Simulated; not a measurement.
# COSeNH5, r2SCAN: a self-consistent calculation at fixed positions

Program: an electronic-structure code (development build), plane waves with its own PAW datasets. The system is an isolated atom, molecule or cluster in a periodic box.

## Input

Lengths are in Å, energies in eV and positions fractional. Keys for the starting density, mixing and convergence are left out.

```yaml
crystal:
  lattice:
    - [12.91466, 0.0, 0.0]
    - [0.0, 11.559182, 0.0]
    - [0.0, 0.0, 12.539704]
  atoms:
    - { symbol: C, position: [0.584485907, 0.439190552, 0.435309283] }
    - { symbol: O, position: [0.522807462, 0.377837886, 0.499861981] }
    - { symbol: Se, position: [0.381296613, 0.424524858, 0.496344382] }
    - { symbol: "N", position: [0.403634936, 0.578450216, 0.571084169] }
    - { symbol: H, position: [0.576639198, 0.532490525, 0.445216393] }
    - { symbol: H, position: [0.55511576, 0.421630353, 0.348293459] }
    - { symbol: H, position: [0.661818691, 0.415101459, 0.432088558] }
    - { symbol: H, position: [0.411121927, 0.553239035, 0.651706541] }
    - { symbol: H, position: [0.338181309, 0.622162114, 0.573891807] }
kpoints:
  mp_grid: { grid: [1, 1, 1], shift: [0.0, 0.0, 0.0] }
magnetization:
  spin_polarized: false
scf:
  occupations: { method: fermi_dirac, width: 0.0704 }
  lower_state_search: "off"
hamiltonian:
  pseudopotentials: { kind: paw }
  xc: r2scan
basis:
  ecutwfc: 500
```

## Result

- Free energy: -6760.6748 eV per cell, -751.1861 eV per atom (its zero depends on the PAW datasets)
- Energy extrapolated to zero smearing: -6760.6748 eV per cell
- Valence electrons: 36
- k-points at the start of the run: 1
- Spin: not polarised

Electrons near each atom are the smooth valence density's integral over a sphere (radii in Å: C 1.06, O 0.95, Se 1.40, N 1.02, H 0.66). The spheres may overlap, only waves up to 11 Å⁻¹ are summed, and the values aren't ionic charges.

| Atom | Electrons |
|---|---|
| C 1 | 4.98 |
| O 2 | 5.87 |
| Se 3 | 15.05 |
| N 4 | 5.18 |
| H 5 | 0.89 |
| H 6 | 0.81 |
| H 7 | 0.95 |
| H 8 | 0.90 |
| H 9 | 1.02 |

Long-wave Fourier components of the smooth valence density, as its integral over the cell times exp(-iG·r), in electrons:

| h k l | d, Å | Re | Im |
|---|---|---|---|
| 1 0 0 | 12.915 | -28.4 | -10.2 |
| 0 0 1 | 12.540 | -33.2 | -0.10 |
| 0 1 0 | 11.559 | -30.1 | -10.1 |
| 1 0 1 | 8.996 | 29.3 | 9.98 |
| 1 0 -1 | 8.996 | 23.1 | 9.59 |
| 1 1 0 | 8.613 | 22.6 | 17.1 |
| 1 -1 0 | 8.613 | 24.6 | 0.44 |
| 0 1 1 | 8.499 | 25.1 | 10.2 |
| 0 1 -1 | 8.499 | 30.3 | 9.70 |
| 1 1 1 | 7.100 | -21.0 | -16.4 |
| 1 1 -1 | 7.100 | -19.7 | -16.7 |
| 1 -1 1 | 7.100 | -27.7 | -0.97 |
| 1 -1 -1 | 7.100 | -18.3 | 0.42 |
| 2 0 0 | 6.457 | 10.9 | 13.5 |

This state isn't known to be the ground state.
